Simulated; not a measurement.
# O3SeV, B3LYP: a self-consistent calculation at fixed positions

Program: an electronic-structure code (development build), plane waves with its own PAW datasets. The cell is a known structure type with other elements put in, then strained and with its atoms displaced. It was generated, and needn't be a real material.

## Input

Lengths are in Å, energies in eV and positions fractional. Keys for the starting density, mixing and convergence are left out.

```yaml
crystal:
  lattice:
    - [3.850998, 0.022559, -0.005595]
    - [0.022559, 3.821162, 0.007858]
    - [-0.005595, 0.007858, 3.703722]
  atoms:
    - { symbol: O, position: [0.496434, 0.475503, 0.005921] }
    - { symbol: O, position: [0.007404, 0.504324, 0.488219] }
    - { symbol: O, position: [0.511823, 0.000546, 0.485767] }
    - { symbol: Se, position: [0.019486, 0.998551, 0.989557] }
    - { symbol: V, position: [0.486779, 0.47837, 0.47224], spin: 2.0 }
kpoints:
  mp_grid: { grid: [5, 5, 5], shift: [0, 0, 0] }
magnetization:
  spin_polarized: true
scf:
  occupations: { method: fermi_dirac }
hamiltonian:
  pseudopotentials: { kind: paw }
  xc: b3lyp
basis:
  ecutwfc: 420
```

## Result

- Free energy: -10101.2798 eV per cell, -2020.2560 eV per atom (its zero depends on the PAW datasets)
- Energy extrapolated to zero smearing: -10101.2730 eV per cell
- Valence electrons: 47
- k-points at the start of the run: 63
- Spin: collinear
- Total spin moment of the cell: about 3.0 μB

Electrons near each atom are the smooth valence density's integral over a sphere (radii in Å: O 0.95, Se 1.40, V 1.40). The spheres may overlap, only waves up to 11 Å⁻¹ are summed, and the values aren't ionic charges. The spin moments are the program's own, from other spheres that don't overlap.

| Atom | Electrons | Spin moment, μB |
|---|---|---|
| O 1 | 5.78 | 0.01 |
| O 2 | 5.70 | 0.07 |
| O 3 | 5.71 | 0.05 |
| Se 4 | 14.45 | 1.45 |
| V 5 | 13.83 | 0.59 |

Long-wave Fourier components of the smooth valence density, as its integral over the cell times exp(-iG·r), in electrons:

| h k l | d, Å | Re | Im |
|---|---|---|---|
| 1 0 0 | 3.851 | -2.29 | -2.26 |
| 0 1 0 | 3.821 | -2.08 | -1.83 |
| 0 0 1 | 3.704 | -2.05 | -1.85 |
| 1 1 0 | 2.728 | 13.2 | 1.91 |
| 1 -1 0 | 2.696 | 13.2 | -1.88 |
| 1 0 -1 | 2.673 | 13.0 | -2.98 |
| 1 0 1 | 2.665 | 13.0 | 1.40 |
| 0 1 1 | 2.665 | 12.9 | 2.43 |
| 0 1 -1 | 2.654 | 13.2 | -1.67 |
| 1 1 1 | 2.198 | 13.0 | -2.35 |
| 1 1 -1 | 2.196 | 12.2 | -2.14 |
| 1 -1 -1 | 2.185 | 12.4 | -1.41 |
| 1 -1 1 | 2.175 | 12.4 | -1.65 |
| 2 0 0 | 1.925 | 21.2 | -1.51 |

This state isn't known to be the ground state. A hybrid can settle in a wrong state on a partly filled d or f shell, so these values are doubtful.
